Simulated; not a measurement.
# As2Ca4, PBEsol: a self-consistent calculation at fixed positions

Program: an electronic-structure code (development build), plane waves with its own PAW datasets. The cell is a known structure type with other elements put in, at an estimated volume. It was generated, and needn't be a real material.

## Input

Lengths are in Å, energies in eV and positions fractional. Keys for the starting density, mixing and convergence are left out.

```yaml
crystal:
  lattice:
    - [2.82956, 4.90094, 0.0]
    - [-2.82956, 4.90094, 0.0]
    - [0.0, 0.0, 7.369085]
  atoms:
    - { symbol: As, position: [0.3333, 0.3334, 0.276] }
    - { symbol: As, position: [0.6666, 0.6667, 0.776] }
    - { symbol: Ca, position: [0.0, 0.0, 0.028] }
    - { symbol: Ca, position: [0.0, 0.0, 0.528] }
    - { symbol: Ca, position: [0.3333, 0.3334, 0.796] }
    - { symbol: Ca, position: [0.6666, 0.6667, 0.296] }
kpoints:
  mp_grid: { grid: [4, 4, 3], shift: [0.0, 0.0, 0.5] }
magnetization:
  spin_polarized: false
scf:
  occupations: { method: gaussian, width: 0.0767 }
  lower_state_search: "off"
hamiltonian:
  pseudopotentials: { kind: paw }
  xc: pbesol
basis:
  ecutwfc: 420
```

## Result

- Free energy: -16804.0878 eV per cell, -2800.6813 eV per atom (its zero depends on the PAW datasets)
- Energy extrapolated to zero smearing: -16804.0744 eV per cell
- Valence electrons: 70
- k-points at the start of the run: 17
- Spin: not polarised

Electrons near each atom are the smooth valence density's integral over a sphere (radii in Å: As 1.40, Ca 1.40). The spheres may overlap, only waves up to 11 Å⁻¹ are summed, and the values aren't ionic charges.

| Atom | Electrons |
|---|---|
| As 1 | 13.80 |
| As 2 | 13.80 |
| Ca 3 | 8.33 |
| Ca 4 | 8.33 |
| Ca 5 | 8.33 |
| Ca 6 | 8.33 |

Long-wave Fourier components of the smooth valence density, as its integral over the cell times exp(-iG·r), in electrons:

| h k l | d, Å | Re | Im |
|---|---|---|---|
| 0 1 0 | 4.901 | -5.21 | 0.01 |
| 1 0 0 | 4.901 | -5.21 | -0.01 |
| 1 1 0 | 4.901 | -5.20 | 0.00 |
| 0 1 1 | 4.081 | -9.05 | -0.02 |
| 0 1 -1 | 4.081 | 9.05 | -0.03 |
| 1 0 1 | 4.081 | -9.05 | -0.03 |
| 1 0 -1 | 4.081 | 9.05 | -0.02 |
| 1 1 1 | 4.081 | 9.05 | 0.03 |
| 1 1 -1 | 4.081 | -9.05 | 0.03 |
| 0 0 2 | 3.684 | -20.5 | 10.0 |
| 0 1 2 | 2.945 | 24.1 | -9.92 |
| 0 1 -2 | 2.945 | 24.1 | 9.91 |
| 1 0 2 | 2.945 | 24.1 | -9.91 |
| 1 0 -2 | 2.945 | 24.1 | 9.92 |

This state isn't known to be the ground state.
